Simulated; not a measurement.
# B2O6Li2Cd2, r2SCAN: a self-consistent calculation at fixed positions

Program: an electronic-structure code (development build), plane waves with its own PAW datasets. The cell is disordered. It was generated, and needn't be a real material.

## Input

Lengths are in Å, energies in eV and positions fractional. Keys for the starting density, mixing and convergence are left out.

```yaml
crystal:
  lattice:
    - [5.284496, -0.509974, -0.412632]
    - [0.899858, 5.32948, 0.978626]
    - [0.676808, 0.220915, 4.847678]
  atoms:
    - { symbol: B, position: [0.170214, 0.296652, 0.110783] }
    - { symbol: B, position: [0.063434, 0.86807, 0.939472] }
    - { symbol: O, position: [0.879028, 0.545118, 0.415239] }
    - { symbol: O, position: [0.241293, 0.714578, 0.275655] }
    - { symbol: O, position: [0.083322, 0.995121, 0.39136] }
    - { symbol: O, position: [0.307406, 0.78444, 0.609249] }
    - { symbol: Li, position: [0.240292, 0.357811, 0.610367] }
    - { symbol: Li, position: [0.825551, 0.540309, 0.876686] }
    - { symbol: Cd, position: [0.51574, 0.952083, 0.931778] }
    - { symbol: Cd, position: [0.671603, 0.182701, 0.354734] }
    - { symbol: O, position: [0.880551, 0.171176, 0.765476] }
    - { symbol: O, position: [0.402462, 0.546195, 0.918906] }
kpoints:
  mp_grid: { grid: [4, 4, 4], shift: [0.0, 0.0, 0.5] }
magnetization:
  spin_polarized: false
scf:
  occupations: { method: fermi_dirac, width: 0.0653 }
  lower_state_search: "off"
hamiltonian:
  pseudopotentials: { kind: paw }
  xc: r2scan
basis:
  ecutwfc: 500
```

## Result

- Free energy: -20649.3903 eV per cell, -1720.7825 eV per atom (its zero depends on the PAW datasets)
- Energy extrapolated to zero smearing: -20649.3404 eV per cell
- Valence electrons: 88
- k-points at the start of the run: 32
- Spin: not polarised

Electrons near each atom are the smooth valence density's integral over a sphere (radii in Å: B 1.15, O 0.95, Li 1.40, Cd 1.40). The spheres may overlap, only waves up to 11 Å⁻¹ are summed, and the values aren't ionic charges.

| Atom | Electrons |
|---|---|
| B 1 | 2.15 |
| B 2 | 2.17 |
| O 3 | 5.39 |
| O 4 | 5.40 |
| O 5 | 5.44 |
| O 6 | 5.40 |
| Li 7 | 2.86 |
| Li 8 | 2.84 |
| Cd 9 | 18.76 |
| Cd 10 | 18.64 |
| O 11 | 5.49 |
| O 12 | 5.49 |

Long-wave Fourier components of the smooth valence density, as its integral over the cell times exp(-iG·r), in electrons:

| h k l | d, Å | Re | Im |
|---|---|---|---|
| 0 1 0 | 5.324 | 17.9 | -3.36 |
| 1 0 0 | 5.312 | -14.3 | 5.14 |
| 0 0 1 | 4.749 | -0.26 | -3.84 |
| 0 1 1 | 4.061 | -2.10 | 10.2 |
| 1 1 0 | 3.845 | 9.20 | 3.05 |
| 1 -1 0 | 3.681 | -32.4 | 7.04 |
| 1 0 1 | 3.620 | -9.41 | -8.40 |
| 1 0 -1 | 3.465 | -20.2 | -0.50 |
| 1 1 1 | 3.343 | -5.41 | -13.7 |
| 0 1 -1 | 3.184 | 11.4 | 7.73 |
| 1 -1 -1 | 3.121 | 12.6 | 4.49 |
| 1 -1 1 | 2.735 | -8.38 | 15.7 |
| 1 1 -1 | 2.727 | -24.4 | 4.08 |
| 0 2 0 | 2.662 | 3.76 | -7.80 |

This state isn't known to be the ground state.
